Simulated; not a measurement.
# Ru2NSi2, r2SCAN: a self-consistent calculation at fixed positions

Program: an electronic-structure code (development build), plane waves with its own PAW datasets. The cell is disordered. It was generated, and needn't be a real material.

## Input

Lengths are in Å, energies in eV and positions fractional. Keys for the starting density, mixing and convergence are left out.

```yaml
crystal:
  lattice:
    - [5.179699, -0.018212, 0.407272]
    - [-0.384227, 3.425949, -0.220086]
    - [-0.510998, 0.235144, 3.624543]
  atoms:
    - { symbol: Ru, position: [0.036395, 0.823614, 0.266702] }
    - { symbol: Ru, position: [0.915795, 0.300928, 0.757743] }
    - { symbol: "N", position: [0.50858, 0.384746, 0.719619] }
    - { symbol: Si, position: [0.576284, 0.026836, 0.307108] }
    - { symbol: Si, position: [0.341887, 0.850511, 0.792912] }
kpoints:
  mp_grid: { grid: [4, 5, 5], shift: [0.0, 0.5, 0.5] }
magnetization:
  spin_polarized: false
scf:
  occupations: { method: fermi_dirac }
  lower_state_search: "off"
hamiltonian:
  pseudopotentials: { kind: paw }
  xc: r2scan
basis:
  ecutwfc: 500
```

## Result

- Free energy: -13440.9024 eV per cell, -2688.1805 eV per atom (its zero depends on the PAW datasets)
- Energy extrapolated to zero smearing: -13440.8361 eV per cell
- Valence electrons: 45
- k-points at the start of the run: 51
- Spin: not polarised

Electrons near each atom are the smooth valence density's integral over a sphere (radii in Å: Ru 1.40, N 1.02, Si 1.40). The spheres may overlap, only waves up to 11 Å⁻¹ are summed, and the values aren't ionic charges.

| Atom | Electrons |
|---|---|
| Ru 1 | 15.42 |
| Ru 2 | 15.34 |
| N 3 | 4.90 |
| Si 4 | 3.79 |
| Si 5 | 4.37 |

Long-wave Fourier components of the smooth valence density, as its integral over the cell times exp(-iG·r), in electrons:

| h k l | d, Å | Re | Im |
|---|---|---|---|
| 1 0 0 | 5.149 | 16.5 | 2.94 |
| 0 0 1 | 3.661 | -1.52 | 3.83 |
| 0 1 0 | 3.430 | 1.04 | -1.96 |
| 1 0 -1 | 3.072 | 6.25 | 4.11 |
| 1 -1 0 | 3.025 | -4.75 | -5.09 |
| 1 0 1 | 2.902 | -5.70 | -3.89 |
| 1 1 0 | 2.710 | 9.48 | -0.24 |
| 2 0 0 | 2.575 | 14.4 | 3.41 |
| 0 1 1 | 2.514 | 15.9 | -8.96 |
| 0 1 -1 | 2.492 | -16.1 | 7.72 |
| 1 -1 -1 | 2.383 | 9.30 | 6.78 |
| 1 -1 1 | 2.284 | -10.3 | -3.97 |
| 1 1 -1 | 2.204 | -11.1 | -0.55 |
| 2 -1 0 | 2.187 | -8.06 | -3.58 |

This state isn't known to be the ground state.
